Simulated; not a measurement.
# Mo2Se4, r2SCAN0: a self-consistent calculation at fixed positions

Program: an electronic-structure code (development build), plane waves with its own PAW datasets. The cell is a known structure type with other elements put in, at an estimated volume. It was generated, and needn't be a real material.

## Input

Lengths are in Å, energies in eV and positions fractional. Keys for the starting density, mixing and convergence are left out.

```yaml
crystal:
  lattice:
    - [1.6788869, 2.90791725, 0.0]
    - [-1.6788869, 2.90791725, 0.0]
    - [0.0, 0.0, 13.12249704]
  atoms:
    - { symbol: Mo, position: [0.33333, 0.33334, 0.25], spin: 2.0 }
    - { symbol: Mo, position: [0.66666, 0.66667, 0.75], spin: 2.0 }
    - { symbol: Se, position: [0.33333, 0.33334, 0.6225], spin: 0.0 }
    - { symbol: Se, position: [0.66666, 0.66667, 0.1225], spin: 0.0 }
    - { symbol: Se, position: [0.33333, 0.33334, 0.8775], spin: 0.0 }
    - { symbol: Se, position: [0.66667, 0.66667, 0.3775], spin: 0.0 }
kpoints:
  mp_grid: { grid: [4, 4, 1], shift: [0, 0, 0] }
magnetization:
  spin_polarized: true
scf:
  occupations: { method: fermi_dirac }
hamiltonian:
  pseudopotentials: { kind: paw }
  xc: r2scan0
basis:
  ecutwfc: 500
```

## Result

The hybrid ran on the mesh above. Its free energy and density were then corrected to a 6×6×2 mesh, by adding the change that an r2SCAN run showed between the two meshes.

- Free energy: -31846.7158 eV per cell, -5307.7860 eV per atom (its zero depends on the PAW datasets)
- Valence electrons: 92
- k-points at the start of the run: 4
- Spin: collinear, with every site's spin moment under 0.01 μB

Electrons near each atom are the smooth valence density's integral over a sphere (radii in Å: Mo 1.40, Se 1.40). The spheres may overlap, only waves up to 11 Å⁻¹ are summed, and the values aren't ionic charges.

| Atom | Electrons |
|---|---|
| Mo 1 | 12.68 |
| Mo 2 | 12.68 |
| Se 3 | 15.14 |
| Se 4 | 15.14 |
| Se 5 | 15.14 |
| Se 6 | 15.14 |

Long-wave Fourier components of the smooth valence density, as its integral over the cell times exp(-iG·r), in electrons:

| h k l | d, Å | Re | Im |
|---|---|---|---|
| 0 0 2 | 6.561 | -22.4 | 0.00 |
| 0 0 4 | 3.281 | -29.1 | 0.00 |
| 0 1 0 | 2.908 | -28.8 | 0.00 |
| 1 0 0 | 2.908 | -28.8 | 0.00 |
| 1 1 0 | 2.908 | -28.8 | 0.00 |
| 1 0 1 | 2.839 | 12.8 | 0.00 |
| 1 0 -1 | 2.839 | -12.8 | 0.00 |
| 0 1 1 | 2.839 | 12.8 | 0.00 |
| 0 1 -1 | 2.839 | -12.8 | 0.00 |
| 1 1 1 | 2.839 | -12.8 | 0.00 |
| 1 1 -1 | 2.839 | 12.8 | 0.00 |
| 0 1 2 | 2.659 | 5.96 | 0.00 |
| 0 1 -2 | 2.659 | 5.96 | 0.00 |
| 1 0 2 | 2.659 | 5.96 | 0.00 |

This state isn't known to be the ground state.
